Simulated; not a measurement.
# Sr2Cr2Te4, HSE06: a self-consistent calculation at fixed positions

Program: an electronic-structure code (development build), plane waves with its own PAW datasets. The cell is a known structure type with other elements put in, at an estimated volume. It was generated, and needn't be a real material.

## Input

Lengths are in Å, energies in eV and positions fractional. Keys for the starting density, mixing and convergence are left out.

```yaml
crystal:
  lattice:
    - [4.142215, 0.0, 0.0]
    - [2.071107, -12.162403, 0.0]
    - [0.0, 0.0, -4.144161]
  atoms:
    - { symbol: Sr, position: [0.17718, 0.64564, 0.75] }
    - { symbol: Sr, position: [0.82282, 0.35436, 0.25] }
    - { symbol: Cr, position: [0.29623, 0.40754, 0.75] }
    - { symbol: Cr, position: [0.70377, 0.59246, 0.25] }
    - { symbol: Te, position: [0.92738, 0.14524, 0.75] }
    - { symbol: Te, position: [0.07262, 0.85476, 0.25] }
    - { symbol: Te, position: [0.57285, 0.8543, 0.75] }
    - { symbol: Te, position: [0.42715, 0.1457, 0.25] }
kpoints:
  mp_grid: { grid: [3, 1, 3], shift: [0, 0, 0] }
magnetization:
  spin_polarized: false
scf:
  occupations: { method: fermi_dirac }
hamiltonian:
  pseudopotentials: { kind: paw }
  xc: hse06
basis:
  ecutwfc: 420
```

## Result

The hybrid ran on the mesh above. Its free energy and density were then corrected to a 5×2×4 mesh, by adding the change that a PBE run showed between the two meshes.

- Free energy: -41774.4533 eV per cell, -5221.8067 eV per atom (its zero depends on the PAW datasets)
- Valence electrons: 112
- k-points at the start of the run: 4
- Spin: not polarised

Electrons near each atom are the smooth valence density's integral over a sphere (radii in Å: Sr 1.40, Cr 1.40, Te 1.40). The spheres may overlap, only waves up to 11 Å⁻¹ are summed, and the values aren't ionic charges.

| Atom | Electrons |
|---|---|
| Sr 1 | 8.26 |
| Sr 2 | 8.26 |
| Cr 3 | 12.88 |
| Cr 4 | 12.88 |
| Te 5 | 14.14 |
| Te 6 | 14.14 |
| Te 7 | 14.14 |
| Te 8 | 14.14 |

Long-wave Fourier components of the smooth valence density, as its integral over the cell times exp(-iG·r), in electrons:

| h k l | d, Å | Re | Im |
|---|---|---|---|
| 0 1 0 | 12.162 | 3.38 | 0.00 |
| 0 2 0 | 6.081 | -8.00 | 0.00 |
| 1 1 0 | 4.083 | -0.69 | 0.00 |
| 1 0 0 | 4.083 | -0.71 | 0.00 |
| 0 3 0 | 4.054 | -27.7 | 0.00 |
| 0 1 1 | 3.923 | 2.12 | 0.00 |
| 0 1 -1 | 3.923 | -2.12 | 0.00 |
| 1 2 0 | 3.689 | 4.77 | 0.00 |
| 1 -1 0 | 3.689 | 4.75 | 0.00 |
| 0 2 1 | 3.425 | -8.06 | 0.00 |
| 0 2 -1 | 3.425 | 8.06 | 0.00 |
| 1 -2 0 | 3.154 | -11.5 | 0.00 |
| 1 3 0 | 3.154 | -11.6 | 0.00 |
| 0 4 0 | 3.041 | -53.4 | 0.00 |

This state isn't known to be the ground state.
